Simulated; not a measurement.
# Au2Cl6Cs2, PBE: a self-consistent calculation at fixed positions

Program: an electronic-structure code (development build), plane waves with its own PAW datasets. The cell is a known structure type with other elements put in, then strained and with its atoms displaced. It was generated, and needn't be a real material.

## Input

Lengths are in Å, energies in eV and positions fractional. Keys for the starting density, mixing and convergence are left out.

```yaml
crystal:
  lattice:
    - [-0.061452, 7.292951, 0.016238]
    - [7.485536, -0.061452, -0.029585]
    - [3.7336, 3.603917, -5.39814]
  atoms:
    - { symbol: Au, position: [0.998066, 0.999075, 0.027237] }
    - { symbol: Au, position: [0.492933, 0.51182, 0.978292] }
    - { symbol: Cl, position: [0.218444, 0.234928, 0.008582] }
    - { symbol: Cl, position: [0.222148, 0.765764, 0.00187] }
    - { symbol: Cl, position: [0.799532, 0.77491, 0.006247] }
    - { symbol: Cl, position: [0.789877, 0.245924, 0.971776] }
    - { symbol: Cl, position: [0.709157, 0.715878, 0.588442] }
    - { symbol: Cl, position: [0.295674, 0.294489, 0.432974] }
    - { symbol: Cs, position: [0.726043, 0.217059, 0.539805] }
    - { symbol: Cs, position: [0.25345, 0.733993, 0.486146] }
kpoints:
  mp_grid: { grid: [3, 3, 4], shift: [0.0, 0.0, 0.5] }
magnetization:
  spin_polarized: false
scf:
  occupations: { method: fermi_dirac, width: 0.0391 }
  lower_state_search: "off"
hamiltonian:
  pseudopotentials: { kind: paw }
  xc: pbe
basis:
  ecutwfc: 420
```

## Result

- Free energy: -44127.0128 eV per cell, -4412.7013 eV per atom (its zero depends on the PAW datasets)
- Energy extrapolated to zero smearing: -44127.0128 eV per cell
- Valence electrons: 98
- k-points at the start of the run: 18
- Spin: not polarised

Electrons near each atom are the smooth valence density's integral over a sphere (radii in Å: Au 1.40, Cl 1.28, Cs 1.40). The spheres may overlap, only waves up to 11 Å⁻¹ are summed, and the values aren't ionic charges.

| Atom | Electrons |
|---|---|
| Au 1 | 17.93 |
| Au 2 | 17.96 |
| Cl 3 | 6.29 |
| Cl 4 | 6.19 |
| Cl 5 | 6.24 |
| Cl 6 | 6.19 |
| Cl 7 | 6.45 |
| Cl 8 | 6.20 |
| Cs 9 | 6.68 |
| Cs 10 | 6.68 |

Long-wave Fourier components of the smooth valence density, as the integral over the cell of the density times exp(-iG·r), in electrons:

| h k l | d, Å | Re | Im |
|---|---|---|---|
| 0 1 1 | 6.171 | 1.69 | -3.32 |
| 0 1 0 | 6.126 | -0.02 | 1.43 |
| 1 0 0 | 6.053 | 1.12 | -0.84 |
| 1 0 1 | 6.028 | 0.66 | -5.51 |
| 0 0 1 | 5.391 | 32.2 | 1.52 |
| 1 -1 0 | 5.267 | 31.4 | 2.99 |
| 1 1 1 | 5.180 | 31.6 | -2.15 |
| 1 -1 -1 | 3.784 | 28.3 | 2.34 |
| 1 -1 1 | 3.751 | 27.0 | -1.20 |
| 0 2 1 | 3.742 | 26.9 | -0.73 |
| 1 1 2 | 3.740 | 27.2 | 3.21 |
| 1 1 0 | 3.731 | 28.1 | 2.10 |
| 2 0 1 | 3.646 | 27.5 | 1.76 |
| 0 1 2 | 3.250 | 5.42 | -7.30 |

This state isn't known to be the ground state.
